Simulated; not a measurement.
# Cu2Cr4O8, PBE +U: a self-consistent calculation at fixed positions

Program: an electronic-structure code (development build), plane waves with its own PAW datasets. The cell is disordered. It was generated, and needn't be a real material.

## Input

Lengths are in Å, energies in eV and positions fractional. Keys for the starting density, mixing and convergence are left out.

```yaml
crystal:
  lattice:
    - [5.767924, -0.593123, -0.95118]
    - [-0.393497, 4.154941, -0.051574]
    - [-0.300273, -0.991648, 6.289031]
  atoms:
    - { symbol: Cu, position: [0.738893, 0.874214, 0.144646], spin: 1.0 }
    - { symbol: Cu, position: [0.388313, 0.407221, 0.686747], spin: -1.0 }
    - { symbol: Cr, position: [0.361638, 0.959631, 0.288574], spin: 3.0 }
    - { symbol: Cr, position: [0.704557, 0.51959, 0.450297], spin: -3.0 }
    - { symbol: Cr, position: [0.001362, 0.597824, 0.907394], spin: 3.0 }
    - { symbol: Cr, position: [0.089864, 0.395146, 0.320092], spin: -3.0 }
    - { symbol: O, position: [0.397277, 0.524505, 0.031258] }
    - { symbol: O, position: [0.654929, 0.020776, 0.571641] }
    - { symbol: O, position: [0.233359, 0.848681, 0.577217] }
    - { symbol: O, position: [0.75884, 0.367608, 0.088176] }
    - { symbol: O, position: [0.936985, 0.082258, 0.725012] }
    - { symbol: O, position: [0.21331, 0.032468, 0.831627] }
    - { symbol: O, position: [0.476133, 0.144875, 0.016929] }
    - { symbol: O, position: [0.500479, 0.943241, 0.768256] }
kpoints:
  mp_grid: { grid: [3, 5, 3], shift: [0.5, 0.0, 0.0] }
magnetization:
  spin_polarized: true
scf:
  occupations: { method: fermi_dirac, width: 0.1211 }
  lower_state_search: "off"
hamiltonian:
  pseudopotentials: { kind: paw }
  xc: pbe
  hubbard:
    projectors: all-electron-ortho-atomic
    sites:
      - { species: Cr, l: d, u: 4.25, j: 0.74 }
      - { species: Cu, l: d, u: 4.33, j: 0.98 }
basis:
  ecutwfc: 420
```

## Result

- Free energy: -31262.8764 eV per cell, -2233.0626 eV per atom (its zero depends on the PAW datasets)
- Energy extrapolated to zero smearing: -31262.7328 eV per cell
- Valence electrons: 142
- k-points at the start of the run: 23
- Spin: collinear
- Total spin moment of the cell: about -0.6 μB

Electrons near each atom are the smooth valence density's integral over a sphere (radii in Å: Cu 1.40, Cr 1.40, O 0.95). The spheres may overlap, only waves up to 11 Å⁻¹ are summed, and the values aren't ionic charges. The spin moments are the program's own, from other spheres that don't overlap.

| Atom | Electrons | Spin moment, μB |
|---|---|---|
| Cu 1 | 18.70 | 0.02 |
| Cu 2 | 18.63 | -0.03 |
| Cr 3 | 13.31 | 3.24 |
| Cr 4 | 13.13 | -3.55 |
| Cr 5 | 13.03 | 3.24 |
| Cr 6 | 13.24 | -3.44 |
| O 7 | 5.54 | -0.13 |
| O 8 | 5.54 | 0.04 |
| O 9 | 5.53 | 0.20 |
| O 10 | 5.63 | 0.05 |
| O 11 | 5.50 | -0.02 |
| O 12 | 5.59 | 0.00 |
| O 13 | 5.56 | -0.11 |
| O 14 | 5.50 | 0.21 |

Long-wave Fourier components of the smooth valence density, as its integral over the cell times exp(-iG·r), in electrons:

| h k l | d, Å | Re | Im |
|---|---|---|---|
| 0 0 1 | 6.122 | 2.44 | -1.87 |
| 1 0 0 | 5.615 | -14.4 | -0.86 |
| 1 0 -1 | 4.709 | -10.4 | 11.5 |
| 0 1 0 | 4.009 | -3.63 | 1.08 |
| 1 0 1 | 3.735 | 23.2 | 2.68 |
| 0 1 -1 | 3.725 | -1.98 | 13.7 |
| 1 -1 0 | 3.686 | 0.63 | -0.12 |
| 1 -1 1 | 3.215 | 4.25 | 11.8 |
| 1 -1 -1 | 3.104 | -10.4 | -7.88 |
| 0 1 1 | 3.075 | 14.5 | 0.74 |
| 0 0 2 | 3.061 | -12.0 | -8.92 |
| 1 1 -1 | 3.003 | 5.63 | -4.94 |
| 1 0 -2 | 2.990 | -14.2 | -2.35 |
| 1 1 0 | 2.958 | -20.0 | 7.72 |

This state isn't known to be the ground state.
